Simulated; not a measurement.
# Li4Cu4S8, a composed functional: a self-consistent calculation at fixed positions

Program: an electronic-structure code (development build), plane waves with its own PAW datasets. The cell is a known structure type with other elements put in, at an estimated volume. It was generated, and needn't be a real material.

## Input

Lengths are in Å, energies in eV and positions fractional. Keys for the starting density, mixing and convergence are left out.

```yaml
crystal:
  lattice:
    - [6.099727, 0.0, 0.0]
    - [0.0, 6.488851, 0.0]
    - [0.0, 0.0, 7.584616]
  atoms:
    - { symbol: Li, position: [0.5744, 0.0912, 0.3879] }
    - { symbol: Li, position: [0.5744, 0.5912, 0.1121] }
    - { symbol: Li, position: [0.0744, 0.9088, 0.6121] }
    - { symbol: Li, position: [0.0744, 0.4088, 0.8879] }
    - { symbol: Cu, position: [0.0625, 0.41946, 0.37442] }
    - { symbol: Cu, position: [0.0625, 0.91946, 0.12558] }
    - { symbol: Cu, position: [0.5625, 0.58054, 0.62558] }
    - { symbol: Cu, position: [0.5625, 0.08054, 0.87442] }
    - { symbol: S, position: [0.1882, 0.5842, 0.1263] }
    - { symbol: S, position: [0.1882, 0.0842, 0.3737] }
    - { symbol: S, position: [0.6882, 0.4158, 0.8737] }
    - { symbol: S, position: [0.6882, 0.9158, 0.6263] }
    - { symbol: S, position: [0.6821, 0.4198, 0.3704] }
    - { symbol: S, position: [0.6821, 0.9198, 0.1296] }
    - { symbol: S, position: [0.1821, 0.5802, 0.6296] }
    - { symbol: S, position: [0.1821, 0.0802, 0.8704] }
kpoints:
  mp_grid: { grid: [3, 3, 3], shift: [0.0, 0.0, 0.0] }
magnetization:
  spin_polarized: false
scf:
  occupations: { method: gaussian, width: 0.0371 }
  lower_state_search: "off"
hamiltonian:
  pseudopotentials: { kind: paw }
  xc: { exchange: r2scan, correlation: pbe }
basis:
  ecutwfc: 500
```

## Result

- Free energy: -34595.9499 eV per cell, -2162.2469 eV per atom (its zero depends on the PAW datasets)
- Energy extrapolated to zero smearing: -34595.9437 eV per cell
- Valence electrons: 136
- k-points at the start of the run: 8
- Spin: not polarised

Electrons near each atom are the smooth valence density's integral over a sphere (radii in Å: Li 1.40, Cu 1.40, S 1.32). The spheres may overlap, only waves up to 11 Å⁻¹ are summed, and the values aren't ionic charges.

| Atom | Electrons |
|---|---|
| Li 1 | 3.27 |
| Li 2 | 3.27 |
| Li 3 | 3.27 |
| Li 4 | 3.27 |
| Cu 5 | 18.60 |
| Cu 6 | 18.60 |
| Cu 7 | 18.60 |
| Cu 8 | 18.60 |
| S 9 | 5.30 |
| S 10 | 5.30 |
| S 11 | 5.30 |
| S 12 | 5.30 |
| S 13 | 5.29 |
| S 14 | 5.29 |
| S 15 | 5.29 |
| S 16 | 5.29 |

Long-wave Fourier components of the smooth valence density, as its integral over the cell times exp(-iG·r), in electrons:

| h k l | d, Å | Re | Im |
|---|---|---|---|
| 0 1 1 | 4.931 | 35.5 | 0.00 |
| 0 1 -1 | 4.931 | 35.5 | 0.00 |
| 1 0 1 | 4.753 | -15.4 | -38.0 |
| 1 0 -1 | 4.753 | 15.4 | 38.0 |
| 1 1 1 | 3.834 | 7.02 | 16.8 |
| 1 1 -1 | 3.834 | 7.02 | 16.8 |
| 1 -1 1 | 3.834 | -7.02 | -16.8 |
| 1 -1 -1 | 3.834 | -7.02 | -16.8 |
| 0 0 2 | 3.792 | -0.18 | 0.00 |
| 0 1 2 | 3.274 | 45.1 | 0.00 |
| 0 1 -2 | 3.274 | -45.1 | 0.00 |
| 0 2 0 | 3.244 | 47.0 | 0.00 |
| 2 0 0 | 3.050 | 31.0 | -62.9 |
| 0 2 1 | 2.983 | 30.0 | 0.00 |

This state isn't known to be the ground state.
